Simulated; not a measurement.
# Rh, PBE: a self-consistent calculation at fixed positions

Program: an electronic-structure code (development build), plane waves with its own PAW datasets. The cell is a known structure type with other elements put in, at an estimated volume. It was generated, and needn't be a real material.

## Input

Lengths are in Å, energies in eV and positions fractional. Keys for the starting density, mixing and convergence are left out.

```yaml
crystal:
  lattice:
    - [0.0, 1.887925, 1.887925]
    - [1.887925, 0.0, 1.887925]
    - [1.887925, 1.887925, 0.0]
  atoms:
    - { symbol: Rh, position: [0.0, 0.0, 0.0] }
kpoints:
  mp_grid: { grid: [8, 8, 8], shift: [0.0, 0.0, 0.0] }
magnetization:
  spin_polarized: false
scf:
  occupations: { method: fermi_dirac }
  lower_state_search: "off"
hamiltonian:
  pseudopotentials: { kind: paw }
  xc: pbe
basis:
  ecutwfc: 420
```

## Result

- Free energy: -6402.8631 eV per cell, -6402.8631 eV per atom (its zero depends on the PAW datasets)
- Energy extrapolated to zero smearing: -6402.8355 eV per cell
- Valence electrons: 17
- k-points at the start of the run: 29
- Spin: not polarised

Electrons near each atom are the smooth valence density's integral over a sphere (radii in Å: Rh 1.40). The spheres may overlap, only waves up to 11 Å⁻¹ are summed, and the values aren't ionic charges.

| Atom | Electrons |
|---|---|
| Rh 1 | 16.50 |

Long-wave Fourier components of the smooth valence density, as its integral over the cell times exp(-iG·r), in electrons:

| h k l | d, Å | Re | Im |
|---|---|---|---|
| 0 0 1 | 2.180 | 7.52 | 0.00 |
| 0 1 0 | 2.180 | 7.52 | 0.00 |
| 1 0 0 | 2.180 | 7.52 | 0.00 |
| 1 1 1 | 2.180 | 7.52 | 0.00 |
| 0 1 1 | 1.888 | 6.06 | 0.00 |
| 1 0 1 | 1.888 | 6.06 | 0.00 |
| 1 1 0 | 1.888 | 6.06 | 0.00 |
| 0 1 -1 | 1.335 | 2.74 | 0.00 |
| 1 0 -1 | 1.335 | 2.74 | 0.00 |
| 1 1 2 | 1.335 | 2.74 | 0.00 |
| 1 2 1 | 1.335 | 2.74 | 0.00 |
| 1 -1 0 | 1.335 | 2.74 | 0.00 |
| 2 1 1 | 1.335 | 2.74 | 0.00 |
| 0 1 2 | 1.139 | 1.53 | 0.00 |

This state isn't known to be the ground state.
